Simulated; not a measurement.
# W2Ge4, r2SCAN: a self-consistent calculation at fixed positions

Program: an electronic-structure code (development build), plane waves with its own PAW datasets. The cell is strained, with displaced atoms. It was generated, and needn't be a real material.

## Input

Lengths are in Å, energies in eV and positions fractional. Keys for the starting density, mixing and convergence are left out.

```yaml
crystal:
  lattice:
    - [-1.50653, 1.54144, 4.462806]
    - [3.248655, 0.060759, 0.065074]
    - [0.121518, 6.631213, -0.128011]
  atoms:
    - { symbol: W, position: [0.949772, 0.974149, 0.024982] }
    - { symbol: W, position: [0.983524, 0.020553, 0.48609] }
    - { symbol: Ge, position: [0.619023, 0.342446, 0.842543] }
    - { symbol: Ge, position: [0.650439, 0.329936, 0.329825] }
    - { symbol: Ge, position: [0.345102, 0.637587, 0.659666] }
    - { symbol: Ge, position: [0.316036, 0.72974, 0.168713] }
kpoints:
  mp_grid: { grid: [4, 6, 3], shift: [0.0, 0.0, 0.0] }
magnetization:
  spin_polarized: false
scf:
  occupations: { method: fermi_dirac }
  lower_state_search: "off"
hamiltonian:
  pseudopotentials: { kind: paw }
  xc: r2scan
basis:
  ecutwfc: 500
```

## Result

- Free energy: -38003.5024 eV per cell, -6333.9171 eV per atom (its zero depends on the PAW datasets)
- Energy extrapolated to zero smearing: -38003.4504 eV per cell
- Valence electrons: 84
- k-points at the start of the run: 38
- Spin: not polarised

Electrons near each atom are the smooth valence density's integral over a sphere (radii in Å: W 1.40, Ge 1.40). The spheres may overlap, only waves up to 11 Å⁻¹ are summed, and the values aren't ionic charges.

| Atom | Electrons |
|---|---|
| W 1 | 12.39 |
| W 2 | 12.30 |
| Ge 3 | 13.11 |
| Ge 4 | 13.30 |
| Ge 5 | 13.06 |
| Ge 6 | 13.24 |

Long-wave Fourier components of the smooth valence density, as its integral over the cell times exp(-iG·r), in electrons:

| h k l | d, Å | Re | Im |
|---|---|---|---|
| 0 0 1 | 6.301 | 0.15 | -3.84 |
| 1 0 0 | 4.522 | -6.35 | 1.40 |
| 1 0 1 | 4.374 | 0.36 | -3.10 |
| 1 0 -1 | 3.229 | -1.46 | 5.61 |
| 0 0 2 | 3.150 | -3.73 | -1.03 |
| 0 1 0 | 3.094 | -2.79 | 0.66 |
| 1 0 2 | 3.071 | -2.78 | 0.19 |
| 1 -1 0 | 3.016 | -2.26 | -1.16 |
| 0 1 1 | 2.929 | 3.55 | -3.79 |
| 1 -1 1 | 2.813 | -4.24 | 1.42 |
| 0 1 -1 | 2.647 | 0.37 | 8.01 |
| 1 -1 -1 | 2.636 | 1.30 | -9.14 |
| 2 0 1 | 2.376 | -1.03 | 4.14 |
| 0 1 2 | 2.363 | 42.4 | -2.62 |

This state isn't known to be the ground state.
